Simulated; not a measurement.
# Gd3Sb3Be5Au, PBE: a self-consistent calculation at fixed positions

Program: an electronic-structure code (development build), plane waves with its own PAW datasets. The cell is a stack of two films. It was generated, and needn't be a real material.

## Input

Lengths are in Å, energies in eV and positions fractional. Keys for the starting density, mixing and convergence are left out.

```yaml
crystal:
  lattice:
    - [4.424612, 0.019951, 0.012627]
    - [2.195028, -3.752158, 0.010839]
    - [0.043492, -0.018, 14.951215]
  atoms:
    - { symbol: Gd, position: [0.664893, 0.088261, 0.069397] }
    - { symbol: Gd, position: [0.020472, 0.446005, 0.293548] }
    - { symbol: Gd, position: [0.256244, 0.767096, 0.543616] }
    - { symbol: Sb, position: [0.291744, 0.793633, 0.169816] }
    - { symbol: Sb, position: [0.668727, 0.022322, 0.424635] }
    - { symbol: Sb, position: [0.015455, 0.403154, 0.67166] }
    - { symbol: Be, position: [0.506546, 0.845856, 0.917054] }
    - { symbol: Be, position: [0.019268, 0.881495, 0.934712] }
    - { symbol: Be, position: [0.546825, 0.310419, 0.904446] }
    - { symbol: Be, position: [0.32492, 0.685109, 0.84204] }
    - { symbol: Au, position: [0.653489, 0.988241, 0.795639] }
    - { symbol: Be, position: [0.081703, 0.298837, 0.854021] }
kpoints:
  mp_grid: { grid: [5, 5, 2], shift: [0.0, 0.0, 0.0] }
magnetization:
  spin_polarized: false
scf:
  occupations: { method: fermi_dirac }
  lower_state_search: "off"
hamiltonian:
  pseudopotentials: { kind: paw }
  xc: pbe
basis:
  ecutwfc: 420
```

## Result

- Free energy: -61041.8829 eV per cell, -5086.8236 eV per atom (its zero depends on the PAW datasets)
- Energy extrapolated to zero smearing: -61040.5837 eV per cell
- Valence electrons: 128
- k-points at the start of the run: 26
- Spin: not polarised

Electrons near each atom are the smooth valence density's integral over a sphere (radii in Å: Gd 1.40, Sb 1.40, Be 1.31, Au 1.40). The spheres may overlap, only waves up to 11 Å⁻¹ are summed, and the values aren't ionic charges.

| Atom | Electrons |
|---|---|
| Gd 1 | 16.00 |
| Gd 2 | 15.82 |
| Gd 3 | 15.87 |
| Sb 4 | 13.38 |
| Sb 5 | 13.29 |
| Sb 6 | 13.13 |
| Be 7 | 2.73 |
| Be 8 | 2.36 |
| Be 9 | 2.99 |
| Be 10 | 2.57 |
| Au 11 | 18.13 |
| Be 12 | 1.98 |

Long-wave Fourier components of the smooth valence density, as its integral over the cell times exp(-iG·r), in electrons:

| h k l | d, Å | Re | Im |
|---|---|---|---|
| 0 0 1 | 14.951 | -6.12 | -2.39 |
| 0 0 2 | 7.476 | -9.51 | -7.33 |
| 0 0 3 | 4.984 | -11.7 | -11.5 |
| 1 0 0 | 3.829 | -0.48 | 4.94 |
| 1 1 0 | 3.799 | -11.1 | 18.1 |
| 0 1 0 | 3.762 | 19.1 | 5.91 |
| 0 0 4 | 3.738 | 0.02 | -16.0 |
| 1 0 1 | 3.713 | -20.3 | 8.63 |
| 1 0 -1 | 3.706 | -5.58 | 15.2 |
| 1 1 1 | 3.687 | -0.25 | 0.84 |
| 1 1 -1 | 3.676 | 4.67 | 14.7 |
| 0 1 1 | 3.650 | 14.1 | -1.52 |
| 0 1 -1 | 3.646 | 9.50 | -12.0 |
| 1 0 2 | 3.413 | -33.2 | -3.83 |

This state isn't known to be the ground state.
